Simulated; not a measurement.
# Ba2Zn2S2O2, a composed functional: a self-consistent calculation at fixed positions

Program: an electronic-structure code (development build), plane waves with its own PAW datasets. The cell is a slab in vacuum. It was generated, and needn't be a real material.

## Input

Lengths are in Å, energies in eV and positions fractional. Keys for the starting density, mixing and convergence are left out.

```yaml
crystal:
  lattice:
    - [6.509453, 0.0, 0.0]
    - [1.27272, -7.0024, 0.0]
    - [0.0, 0.0, 19.17328901]
  atoms:
    - { symbol: Ba, position: [0.259989, 0.364441, 0.49429767] }
    - { symbol: Ba, position: [0.808882, 0.802397, 0.45243246] }
    - { symbol: Zn, position: [0.826717, 0.301087, 0.44332509] }
    - { symbol: Zn, position: [0.256316, 0.877189, 0.49728746] }
    - { symbol: S, position: [0.717995, 0.473731, 0.54088609] }
    - { symbol: S, position: [0.485381, 0.979717, 0.55667491] }
    - { symbol: O, position: [0.054401, 0.070309, 0.46979174] }
    - { symbol: O, position: [0.122178, 0.739266, 0.55015457] }
kpoints:
  mp_grid: { grid: [3, 3, 1], shift: [0.5, 0.5, 0.0] }
magnetization:
  spin_polarized: false
scf:
  occupations: { method: fermi_dirac }
  lower_state_search: "off"
hamiltonian:
  pseudopotentials: { kind: paw }
  xc:
    exchange: { pbe: { weight: 1.0, kappa: 1.029, mu: 0.1366 } }
    correlation: pbe
efield:
  axis: 3
  dipole_correction: true
basis:
  ecutwfc: 420
```

## Result

- Free energy: -21194.3375 eV per cell, -2649.2922 eV per atom (its zero depends on the PAW datasets)
- Energy extrapolated to zero smearing: -21194.2521 eV per cell
- Valence electrons: 68
- k-points at the start of the run: 5
- Spin: not polarised

Electrons near each atom are the smooth valence density's integral over a sphere (radii in Å: Ba 1.40, Zn 1.40, S 1.32, O 0.95). The spheres may overlap, only waves up to 11 Å⁻¹ are summed, and the values aren't ionic charges.

| Atom | Electrons |
|---|---|
| Ba 1 | 7.35 |
| Ba 2 | 7.39 |
| Zn 3 | 11.23 |
| Zn 4 | 12.54 |
| S 5 | 5.15 |
| S 6 | 5.28 |
| O 7 | 5.60 |
| O 8 | 5.53 |

Long-wave Fourier components of the smooth valence density, as its integral over the cell times exp(-iG·r), in electrons:

| h k l | d, Å | Re | Im |
|---|---|---|---|
| 0 0 1 | 19.173 | -64.7 | -2.99 |
| 0 0 2 | 9.587 | 55.5 | 5.45 |
| 0 1 0 | 7.002 | 6.81 | 1.89 |
| 0 1 1 | 6.577 | -10.7 | -2.03 |
| 0 1 -1 | 6.577 | -2.66 | -1.90 |
| 1 0 0 | 6.404 | 10.4 | -2.96 |
| 0 0 3 | 6.391 | -42.8 | -7.11 |
| 1 0 1 | 6.075 | -5.26 | -0.46 |
| 1 0 -1 | 6.075 | -14.6 | 8.03 |
| 0 1 2 | 5.655 | 13.7 | 2.50 |
| 0 1 -2 | 5.655 | -1.13 | 1.86 |
| 1 0 2 | 5.325 | 0.21 | 1.64 |
| 1 0 -2 | 5.325 | 17.0 | -13.6 |
| 1 1 0 | 5.213 | 9.22 | -11.5 |

This state isn't known to be the ground state.
